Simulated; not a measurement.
# Nb6C5, PBEsol: a self-consistent calculation at fixed positions

Program: an electronic-structure code (development build), plane waves with its own PAW datasets. The cell matches entry 1536531 of the Crystallography Open Database, at 1.008 times its volume per atom.

## Input

Lengths are in Å, energies in eV and positions fractional. Keys for the starting density, mixing and convergence are left out.

```yaml
crystal:
  lattice:
    - [2.73098066, 4.7304576, 0.0]
    - [2.73098066, -4.7304576, 0.0]
    - [1.82054681, 0.0, -5.14962578]
  atoms:
    - { symbol: Nb, position: [0.9133, 0.5697, 0.2532] }
    - { symbol: Nb, position: [0.4303, 0.0867, 0.7468] }
    - { symbol: Nb, position: [0.0867, 0.4303, 0.7468] }
    - { symbol: Nb, position: [0.5697, 0.9133, 0.2532] }
    - { symbol: C, position: [0.1667, 0.8333, 0.5] }
    - { symbol: C, position: [0.8333, 0.1667, 0.5] }
    - { symbol: C, position: [0.3333, 0.6667, 0.0] }
    - { symbol: C, position: [0.6667, 0.3333, 0.0] }
    - { symbol: Nb, position: [0.2554, 0.2554, 0.2628] }
    - { symbol: Nb, position: [0.7446, 0.7446, 0.7372] }
    - { symbol: C, position: [0.5, 0.5, 0.5] }
kpoints:
  mp_grid: { grid: [4, 4, 4], shift: [0.0, 0.0, 0.0] }
magnetization:
  spin_polarized: false
scf:
  occupations: { method: tetrahedron }
  lower_state_search: "off"
hamiltonian:
  pseudopotentials: { kind: paw }
  xc: pbesol
basis:
  ecutwfc: 420
```

## Result

- Free energy: -28213.6013 eV per cell, -2564.8728 eV per atom (its zero depends on the PAW datasets)
- Valence electrons: 98
- k-points at the start of the run: 24
- Spin: not polarised

Electrons near each atom are the smooth valence density's integral over a sphere (radii in Å: Nb 1.40, C 1.06). The spheres may overlap, only waves up to 11 Å⁻¹ are summed, and the values aren't ionic charges.

| Atom | Electrons |
|---|---|
| Nb 1 | 11.69 |
| Nb 2 | 11.69 |
| Nb 3 | 11.69 |
| Nb 4 | 11.69 |
| C 5 | 4.01 |
| C 6 | 4.01 |
| C 7 | 3.99 |
| C 8 | 3.99 |
| Nb 9 | 11.67 |
| Nb 10 | 11.67 |
| C 11 | 4.02 |

Long-wave Fourier components of the smooth valence density, as its integral over the cell times exp(-iG·r), in electrons:

| h k l | d, Å | Re | Im |
|---|---|---|---|
| 0 0 1 | 5.150 | -5.79 | 0.00 |
| 1 -1 0 | 4.731 | -5.42 | 0.00 |
| 0 1 0 | 4.523 | -4.78 | 0.00 |
| 1 0 0 | 4.523 | -4.78 | 0.00 |
| 0 1 1 | 4.034 | -3.86 | 0.00 |
| 1 0 1 | 4.034 | -3.86 | 0.00 |
| 1 -1 1 | 3.484 | -3.61 | 0.00 |
| 1 -1 -1 | 3.484 | -3.61 | 0.00 |
| 0 1 -1 | 2.992 | -1.55 | 0.00 |
| 1 0 -1 | 2.992 | -1.55 | 0.00 |
| 1 -2 0 | 2.689 | -1.18 | 0.00 |
| 2 -1 0 | 2.689 | -1.18 | 0.00 |
| 1 1 1 | 2.689 | -2.37 | 0.00 |
| 0 1 2 | 2.587 | 0.42 | 0.00 |

This state isn't known to be the ground state.
